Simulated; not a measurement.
# Pt4La4Si4, PBEsol: a self-consistent calculation at fixed positions

Program: an electronic-structure code (development build), plane waves with its own PAW datasets. The cell is disordered. It was generated, and needn't be a real material.

## Input

Lengths are in Å, energies in eV and positions fractional. Keys for the starting density, mixing and convergence are left out.

```yaml
crystal:
  lattice:
    - [5.895672, 0.444904, 0.270217]
    - [0.987499, 7.098226, 0.632578]
    - [0.287502, 0.143983, 5.953942]
  atoms:
    - { symbol: Pt, position: [0.2307, 0.645304, 0.165447] }
    - { symbol: Pt, position: [0.406025, 0.106875, 0.760961] }
    - { symbol: Pt, position: [0.440167, 0.323037, 0.053132] }
    - { symbol: Pt, position: [0.841421, 0.870437, 0.187527] }
    - { symbol: La, position: [0.792454, 0.787411, 0.680771] }
    - { symbol: La, position: [0.927072, 0.292662, 0.88505] }
    - { symbol: La, position: [0.486621, 0.478604, 0.560998] }
    - { symbol: La, position: [0.133751, 0.093272, 0.379591] }
    - { symbol: Si, position: [0.660565, 0.583139, 0.124523] }
    - { symbol: Si, position: [0.459131, 0.883399, 0.087482] }
    - { symbol: Si, position: [0.99594, 0.481418, 0.434073] }
    - { symbol: Si, position: [0.164044, 0.883719, 0.856384] }
kpoints:
  mp_grid: { grid: [3, 3, 3], shift: [0.5, 0.0, 0.5] }
magnetization:
  spin_polarized: false
scf:
  occupations: { method: fermi_dirac, width: 0.0147 }
  lower_state_search: "off"
hamiltonian:
  pseudopotentials: { kind: paw }
  xc: pbesol
basis:
  ecutwfc: 420
```

## Result

- Free energy: -76670.7232 eV per cell, -6389.2269 eV per atom (its zero depends on the PAW datasets)
- Energy extrapolated to zero smearing: -76670.7209 eV per cell
- Valence electrons: 132
- k-points at the start of the run: 14
- Spin: not polarised

Electrons near each atom are the smooth valence density's integral over a sphere (radii in Å: Pt 1.40, La 1.40, Si 1.40). The spheres may overlap, only waves up to 11 Å⁻¹ are summed, and the values aren't ionic charges.

| Atom | Electrons |
|---|---|
| Pt 1 | 17.50 |
| Pt 2 | 17.36 |
| Pt 3 | 17.17 |
| Pt 4 | 17.22 |
| La 5 | 8.46 |
| La 6 | 8.42 |
| La 7 | 8.41 |
| La 8 | 8.43 |
| Si 9 | 3.82 |
| Si 10 | 4.19 |
| Si 11 | 3.60 |
| Si 12 | 3.90 |

Long-wave Fourier components of the smooth valence density, as its integral over the cell times exp(-iG·r), in electrons:

| h k l | d, Å | Re | Im |
|---|---|---|---|
| 0 1 0 | 6.991 | 3.90 | -0.62 |
| 0 0 1 | 5.905 | 22.5 | -9.62 |
| 1 0 0 | 5.765 | -10.3 | -12.7 |
| 1 1 0 | 4.980 | -4.83 | 25.8 |
| 0 1 1 | 4.753 | 18.3 | 4.65 |
| 0 1 -1 | 4.303 | -22.6 | -11.8 |
| 1 0 1 | 4.283 | -9.97 | -18.3 |
| 1 1 1 | 4.086 | 21.4 | -1.70 |
| 1 -1 0 | 4.056 | 19.2 | -12.0 |
| 1 0 -1 | 3.984 | -3.76 | 8.67 |
| 1 1 -1 | 3.578 | -14.7 | 33.9 |
| 0 2 0 | 3.495 | -7.73 | 1.93 |
| 1 -1 -1 | 3.355 | -17.8 | 6.01 |
| 1 -1 1 | 3.332 | 10.4 | -8.90 |

This state isn't known to be the ground state.
